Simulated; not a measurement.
# GdGa, PBE: a self-consistent calculation at fixed positions

Program: an electronic-structure code (development build), plane waves with its own PAW datasets. The cell is a crystal's, with a point defect. It was generated, and needn't be a real material.

## Input

Lengths are in Å, energies in eV and positions fractional. Keys for the starting density, mixing and convergence are left out.

```yaml
crystal:
  lattice:
    - [0.043771, 2.797487, 2.897965]
    - [2.896248, 0.025004, 2.916732]
    - [2.984035, 2.904042, -0.062784]
  atoms:
    - { symbol: Gd, position: [0.045735, 0.911542, 0.914278] }
    - { symbol: Ga, position: [0.471897, 0.525417, 0.456183] }
kpoints:
  mp_grid: { grid: [6, 5, 5], shift: [0.5, 0.5, 0.0] }
magnetization:
  spin_polarized: false
scf:
  occupations: { method: fermi_dirac }
  lower_state_search: "off"
hamiltonian:
  pseudopotentials: { kind: paw }
  xc: pbe
basis:
  ecutwfc: 420
```

## Result

- Free energy: -13108.0958 eV per cell, -6554.0479 eV per atom (its zero depends on the PAW datasets)
- Energy extrapolated to zero smearing: -13107.6901 eV per cell
- Valence electrons: 31
- k-points at the start of the run: 75
- Spin: not polarised

Electrons near each atom are the smooth valence density's integral over a sphere (radii in Å: Gd 1.40, Ga 1.40). The spheres may overlap, only waves up to 11 Å⁻¹ are summed, and the values aren't ionic charges.

| Atom | Electrons |
|---|---|
| Gd 1 | 15.94 |
| Ga 2 | 12.19 |

Long-wave Fourier components of the smooth valence density, as its integral over the cell times exp(-iG·r), in electrons:

| h k l | d, Å | Re | Im |
|---|---|---|---|
| 0 0 1 | 3.445 | 0.64 | 3.38 |
| 1 1 1 | 3.348 | -1.32 | 5.54 |
| 0 1 0 | 3.308 | 0.19 | 7.58 |
| 1 0 0 | 3.278 | 1.44 | -4.92 |
| 1 1 0 | 2.938 | 18.9 | 2.86 |
| 0 1 1 | 2.916 | 13.6 | 10.0 |
| 1 0 1 | 2.835 | 17.5 | 6.31 |
| 1 0 -1 | 2.084 | 11.8 | -5.91 |
| 1 1 2 | 2.080 | 7.52 | 10.7 |
| 0 1 -1 | 2.069 | 13.4 | -2.84 |
| 1 2 1 | 2.055 | 8.38 | 7.71 |
| 2 1 1 | 2.012 | 12.0 | 6.46 |
| 1 -1 0 | 1.988 | 10.8 | -2.67 |
| 1 1 -1 | 1.793 | -0.78 | 0.10 |

This state isn't known to be the ground state.
